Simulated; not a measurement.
# O2H2Ca2, a composed functional: a self-consistent calculation at fixed positions

Program: an electronic-structure code (development build), plane waves with its own PAW datasets. The cell is a known structure type with other elements put in, at an estimated volume. It was generated, and needn't be a real material.

## Input

Lengths are in Å, energies in eV and positions fractional. Keys for the starting density, mixing and convergence are left out.

```yaml
crystal:
  lattice:
    - [4.184989, 0.0, 0.0]
    - [0.0, 4.184989, 0.0]
    - [0.0, 0.0, 5.114987]
  atoms:
    - { symbol: O, position: [0.0, 0.5, 0.1941] }
    - { symbol: O, position: [0.5, 0.0, 0.8059] }
    - { symbol: H, position: [0.0, 0.5, 0.4072] }
    - { symbol: H, position: [0.5, 0.0, 0.5928] }
    - { symbol: Ca, position: [0.0, 0.0, 0.0] }
    - { symbol: Ca, position: [0.5, 0.5, 0.0] }
kpoints:
  mp_grid: { grid: [3, 3, 2], shift: [0, 0, 0] }
magnetization:
  spin_polarized: false
scf:
  occupations: { method: fermi_dirac }
hamiltonian:
  pseudopotentials: { kind: paw }
  xc: { exchange: pbe, correlation: pbe, exx: { coeff: 0.439 } }
basis:
  ecutwfc: 420
```

## Result

The hybrid ran on the mesh above. Its free energy and density were then corrected to a 4×4×4 mesh, by adding the change that a PBE run showed between the two meshes.

- Free energy: -4805.2296 eV per cell, -800.8716 eV per atom (its zero depends on the PAW datasets)
- Valence electrons: 34
- k-points at the start of the run: 6
- Spin: not polarised

Electrons near each atom are the smooth valence density's integral over a sphere (radii in Å: O 0.95, H 0.66, Ca 1.40). The spheres may overlap, only waves up to 11 Å⁻¹ are summed, and the values aren't ionic charges.

| Atom | Electrons |
|---|---|
| O 1 | 5.85 |
| O 2 | 5.85 |
| H 3 | 0.77 |
| H 4 | 0.77 |
| Ca 5 | 8.62 |
| Ca 6 | 8.62 |

Long-wave Fourier components of the smooth valence density, as its integral over the cell times exp(-iG·r), in electrons:

| h k l | d, Å | Re | Im |
|---|---|---|---|
| 0 0 1 | 5.115 | 17.9 | 0.00 |
| 0 1 1 | 3.239 | 0.00 | 9.49 |
| 0 1 -1 | 3.239 | 0.00 | -9.49 |
| 1 0 1 | 3.239 | 0.00 | -9.49 |
| 1 0 -1 | 3.239 | 0.00 | 9.49 |
| 1 1 0 | 2.959 | 0.92 | 0.00 |
| 1 -1 0 | 2.959 | 0.92 | 0.00 |
| 1 1 1 | 2.561 | 7.64 | 0.00 |
| 1 1 -1 | 2.561 | 7.64 | 0.00 |
| 1 -1 1 | 2.561 | 7.64 | 0.00 |
| 1 -1 -1 | 2.561 | 7.64 | 0.00 |
| 0 0 2 | 2.558 | 3.90 | 0.00 |
| 0 1 2 | 2.182 | 0.00 | 3.94 |
| 0 1 -2 | 2.182 | 0.00 | -3.94 |

This state isn't known to be the ground state.
